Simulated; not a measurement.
# PbSb, a composed functional: a self-consistent calculation at fixed positions

Program: an electronic-structure code (development build), plane waves with its own PAW datasets. The cell is a known structure type with other elements put in, at an estimated volume, with no exact symmetry. It was generated, and needn't be a real material.

## Input

Lengths are in Å, energies in eV and positions fractional. Keys for the starting density, mixing and convergence are left out.

```yaml
crystal:
  lattice:
    - [0.01191354, 3.1374266, 3.10803297]
    - [3.16871455, -0.0221942, 3.14214071]
    - [3.15824741, 3.1610672, -0.01172706]
  atoms:
    - { symbol: Pb, position: [0.004026, 0.027721, 0.96565] }
    - { symbol: Sb, position: [0.525092, 0.496797, 0.451002] }
kpoints:
  mp_grid: { grid: [5, 5, 5], shift: [0.0, 0.0, 0.5] }
magnetization:
  spin_polarized: false
scf:
  occupations: { method: cold, width: 0.0742 }
  lower_state_search: "off"
hamiltonian:
  pseudopotentials: { kind: paw }
  xc: { exchange: { rpw86: 0.6, slater: 0.4 }, correlation: lyp }
basis:
  ecutwfc: 420
```

## Result

- Free energy: -18208.8578 eV per cell, -9104.4289 eV per atom (its zero depends on the PAW datasets)
- Energy extrapolated to zero smearing: -18208.8574 eV per cell
- Valence electrons: 29
- k-points at the start of the run: 63
- Spin: not polarised

Electrons near each atom are the smooth valence density's integral over a sphere (radii in Å: Pb 1.40, Sb 1.40). The spheres may overlap, only waves up to 11 Å⁻¹ are summed, and the values aren't ionic charges.

| Atom | Electrons |
|---|---|
| Pb 1 | 12.02 |
| Sb 2 | 13.09 |

Long-wave Fourier components of the smooth valence density, as its integral over the cell times exp(-iG·r), in electrons:

| h k l | d, Å | Re | Im |
|---|---|---|---|
| 0 1 0 | 3.663 | -1.48 | -1.75 |
| 0 0 1 | 3.646 | -1.08 | -1.20 |
| 1 1 1 | 3.628 | -1.20 | -1.58 |
| 1 0 0 | 3.610 | -1.23 | 1.37 |
| 1 0 1 | 3.160 | 16.9 | 2.87 |
| 0 1 1 | 3.158 | 16.6 | 3.31 |
| 1 1 0 | 3.131 | 16.7 | -2.80 |
| 0 1 -1 | 2.240 | 11.1 | -3.83 |
| 1 1 2 | 2.234 | 10.8 | 4.23 |
| 1 -1 0 | 2.233 | 11.5 | -0.41 |
| 1 2 1 | 2.231 | 11.5 | 0.45 |
| 1 0 -1 | 2.215 | 10.7 | -4.15 |
| 2 1 1 | 2.208 | 11.5 | 0.04 |
| 1 -1 1 | 1.913 | -1.82 | 0.69 |

This state isn't known to be the ground state.
